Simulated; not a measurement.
# Mn12Th, a composed functional: a self-consistent calculation at fixed positions

Program: an electronic-structure code (development build), plane waves with its own PAW datasets. The cell is strained, with displaced atoms. It was generated, and needn't be a real material.

## Input

Lengths are in Å, energies in eV and positions fractional. Keys for the starting density, mixing and convergence are left out.

```yaml
crystal:
  lattice:
    - [0.005706, 0.12138, 4.960929]
    - [4.451243, -4.439585, 2.378344]
    - [4.444463, 4.43851, -2.36827]
  atoms:
    - { symbol: Mn, position: [0.54621, 0.747221, 0.813881] }
    - { symbol: Mn, position: [0.298694, 0.218836, 0.775068] }
    - { symbol: Mn, position: [0.482055, 0.232885, 0.22117] }
    - { symbol: Mn, position: [0.743881, 0.749208, 0.220261] }
    - { symbol: Th, position: [0.017553, 0.999577, 0.990766] }
    - { symbol: Mn, position: [0.536747, 0.967575, 0.458102] }
    - { symbol: Mn, position: [0.48195, 0.516906, 0.006373] }
    - { symbol: Mn, position: [0.004647, 0.964866, 0.512231] }
    - { symbol: Mn, position: [0.003342, 0.505278, 0.000763] }
    - { symbol: Mn, position: [0.002248, 0.373051, 0.406246] }
    - { symbol: Mn, position: [0.411285, 0.632824, 0.396544] }
    - { symbol: Mn, position: [0.00711, 0.653888, 0.622893] }
    - { symbol: Mn, position: [0.625526, 0.381021, 0.627444] }
kpoints:
  mp_grid: { grid: [4, 3, 3], shift: [0.0, 0.5, 0.5] }
magnetization:
  spin_polarized: false
scf:
  occupations: { method: fermi_dirac }
  lower_state_search: "off"
hamiltonian:
  pseudopotentials: { kind: paw }
  xc: { exchange: r2scan, correlation: pbe }
basis:
  ecutwfc: 500
```

## Result

- Free energy: -60070.6342 eV per cell, -4620.8180 eV per atom (its zero depends on the PAW datasets)
- Energy extrapolated to zero smearing: -60070.2534 eV per cell
- Valence electrons: 192
- k-points at the start of the run: 19
- Spin: not polarised

Electrons near each atom are the smooth valence density's integral over a sphere (radii in Å: Mn 1.40, Th 1.40). The spheres may overlap, only waves up to 11 Å⁻¹ are summed, and the values aren't ionic charges.

| Atom | Electrons |
|---|---|
| Mn 1 | 14.70 |
| Mn 2 | 14.39 |
| Mn 3 | 14.46 |
| Mn 4 | 14.82 |
| Th 5 | 8.45 |
| Mn 6 | 14.83 |
| Mn 7 | 14.79 |
| Mn 8 | 14.73 |
| Mn 9 | 14.72 |
| Mn 10 | 14.45 |
| Mn 11 | 14.66 |
| Mn 12 | 14.73 |
| Mn 13 | 14.55 |

Long-wave Fourier components of the smooth valence density, as its integral over the cell times exp(-iG·r), in electrons:

| h k l | d, Å | Re | Im |
|---|---|---|---|
| 0 1 0 | 6.325 | -24.2 | 10.3 |
| 0 0 1 | 6.323 | -19.5 | 0.10 |
| 0 1 -1 | 4.496 | -16.9 | 0.18 |
| 0 1 1 | 4.448 | -15.5 | -3.73 |
| 1 0 0 | 4.432 | -15.9 | 4.34 |
| 1 1 0 | 4.334 | -15.5 | 1.58 |
| 1 0 -1 | 4.326 | -16.3 | -8.33 |
| 1 1 -1 | 4.255 | -12.8 | -7.86 |
| 1 0 1 | 3.188 | 1.63 | 1.11 |
| 1 -1 0 | 3.185 | 16.6 | -2.66 |
| 0 2 0 | 3.162 | -1.28 | -0.25 |
| 0 0 2 | 3.161 | 14.8 | 5.42 |
| 1 1 1 | 3.143 | -0.44 | 3.03 |
| 1 -1 -1 | 3.137 | 5.19 | -3.56 |

This state isn't known to be the ground state.
